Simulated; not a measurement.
# NiCr2S4, r2SCAN +U: a self-consistent calculation at fixed positions

Program: an electronic-structure code (development build), plane waves with its own PAW datasets. The cell is strained, with displaced atoms. It was generated, and needn't be a real material.

## Input

Lengths are in Å, energies in eV and positions fractional. Keys for the starting density, mixing and convergence are left out.

```yaml
crystal:
  lattice:
    - [-0.072498, 3.444009, 0.055842]
    - [6.160794, -0.125918, -0.059124]
    - [-2.955351, 1.691867, -5.287113]
  atoms:
    - { symbol: Ni, position: [0.484499, 0.504453, 0.003448] }
    - { symbol: Cr, position: [0.245611, 0.770522, 0.516267] }
    - { symbol: Cr, position: [0.74354, 0.235, 0.49006] }
    - { symbol: S, position: [0.860738, 0.472974, 0.266859] }
    - { symbol: S, position: [0.140384, 0.521084, 0.740809] }
    - { symbol: S, position: [0.399174, 0.942528, 0.235212] }
    - { symbol: S, position: [0.605475, 0.055348, 0.761491] }
kpoints:
  mp_grid: { grid: [5, 4, 4], shift: [0.5, 0.0, 0.0] }
magnetization:
  spin_polarized: true
scf:
  occupations: { method: cold, width: 0.0458 }
hamiltonian:
  pseudopotentials: { kind: paw }
  xc: r2scan
  hubbard:
    projectors: all-electron-ortho-atomic
    sites:
      - { species: Cr, l: d, u_eff: 4.73 }
      - { species: Ni, l: d, u_eff: 1.59 }
basis:
  ecutwfc: 500
```

## Result

- Free energy: -16234.0696 eV per cell, -2319.1528 eV per atom (its zero depends on the PAW datasets)
- Energy extrapolated to zero smearing: -16234.0696 eV per cell
- Valence electrons: 70
- k-points at the start of the run: 42
- Spin: collinear
- Total spin moment of the cell: about 8.0 μB

Electrons near each atom are the smooth valence density's integral over a sphere (radii in Å: Ni 1.38, Cr 1.40, S 1.32). The spheres may overlap, only waves up to 11 Å⁻¹ are summed, and the values aren't ionic charges. The spin moments are the program's own, from other spheres that don't overlap.

| Atom | Electrons | Spin moment, μB |
|---|---|---|
| Ni 1 | 17.57 | 1.42 |
| Cr 2 | 13.37 | 3.11 |
| Cr 3 | 13.41 | 3.11 |
| S 4 | 5.53 | -0.05 |
| S 5 | 5.55 | -0.05 |
| S 6 | 5.47 | -0.19 |
| S 7 | 5.49 | -0.19 |

Long-wave Fourier components of the smooth valence density, as the integral over the cell of the density times exp(-iG·r), in electrons:

| h k l | d, Å | Re | Im |
|---|---|---|---|
| 0 1 0 | 5.423 | -13.9 | 0.29 |
| 0 0 1 | 5.341 | -7.71 | 0.15 |
| 0 1 -1 | 5.244 | -17.2 | 0.20 |
| 1 0 0 | 3.306 | -15.1 | -1.32 |
| 1 0 1 | 3.244 | -11.8 | -1.15 |
| 0 1 1 | 3.135 | -15.4 | 0.86 |
| 0 2 -1 | 3.076 | 27.1 | -0.89 |
| 1 -1 1 | 3.056 | 27.1 | 2.19 |
| 0 1 -2 | 3.031 | -14.6 | 0.19 |
| 1 1 0 | 2.953 | 26.3 | 1.23 |
| 0 2 0 | 2.711 | 3.35 | 0.07 |
| 1 -1 0 | 2.709 | -12.0 | 0.88 |
| 0 0 2 | 2.670 | 21.4 | -1.12 |
| 0 2 -2 | 2.622 | -11.4 | -0.54 |

This state isn't known to be the ground state.
